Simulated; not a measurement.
# K2Au2S2, r2SCAN: a self-consistent calculation at fixed positions

Program: an electronic-structure code (development build), plane waves with its own PAW datasets. The cell is strained, with displaced atoms. It was generated, and needn't be a real material.

## Input

Lengths are in Å, energies in eV and positions fractional. Keys for the starting density, mixing and convergence are left out.

```yaml
crystal:
  lattice:
    - [3.090956, 3.860065, -0.142813]
    - [3.176221, -3.928537, 0.052185]
    - [0.093734, 0.16196, -6.681615]
  atoms:
    - { symbol: K, position: [0.341174, 0.631595, 0.739041] }
    - { symbol: K, position: [0.625509, 0.360163, 0.251553] }
    - { symbol: Au, position: [0.98103, 0.985137, 0.016016] }
    - { symbol: Au, position: [0.012215, 0.998446, 0.482075] }
    - { symbol: S, position: [0.743457, 0.234654, 0.735769] }
    - { symbol: S, position: [0.217033, 0.82217, 0.254377] }
kpoints:
  mp_grid: { grid: [4, 4, 3], shift: [0.5, 0.0, 0.5] }
magnetization:
  spin_polarized: false
scf:
  occupations: { method: fermi_dirac }
  lower_state_search: "off"
hamiltonian:
  pseudopotentials: { kind: paw }
  xc: r2scan
basis:
  ecutwfc: 500
```

## Result

- Free energy: -31227.7222 eV per cell, -5204.6204 eV per atom (its zero depends on the PAW datasets)
- Energy extrapolated to zero smearing: -31227.7222 eV per cell
- Valence electrons: 68
- k-points at the start of the run: 24
- Spin: not polarised

Electrons near each atom are the smooth valence density's integral over a sphere (radii in Å: K 1.40, Au 1.40, S 1.32). The spheres may overlap, only waves up to 11 Å⁻¹ are summed, and the values aren't ionic charges.

| Atom | Electrons |
|---|---|
| K 1 | 7.84 |
| K 2 | 7.85 |
| Au 3 | 17.84 |
| Au 4 | 18.11 |
| S 5 | 5.22 |
| S 6 | 5.78 |

Long-wave Fourier components of the smooth valence density, as the integral over the cell of the density times exp(-iG·r), in electrons:

| h k l | d, Å | Re | Im |
|---|---|---|---|
| 0 0 1 | 6.673 | -1.17 | -3.60 |
| 0 1 0 | 4.935 | 24.7 | 0.88 |
| 1 0 0 | 4.825 | 23.2 | -0.09 |
| 1 0 1 | 4.013 | 2.33 | -0.11 |
| 0 1 -1 | 3.984 | 2.18 | 5.76 |
| 0 1 1 | 3.952 | -1.74 | -3.40 |
| 1 -1 0 | 3.890 | 19.2 | -3.18 |
| 1 0 -1 | 3.815 | -1.97 | 5.69 |
| 1 -1 1 | 3.436 | -12.6 | -3.17 |
| 0 0 2 | 3.337 | 7.68 | -0.76 |
| 1 -1 -1 | 3.290 | 13.2 | 5.34 |
| 1 1 0 | 3.132 | 39.5 | 2.80 |
| 1 1 1 | 2.868 | -1.93 | 0.59 |
| 1 0 2 | 2.816 | 27.5 | 1.67 |

This state isn't known to be the ground state.
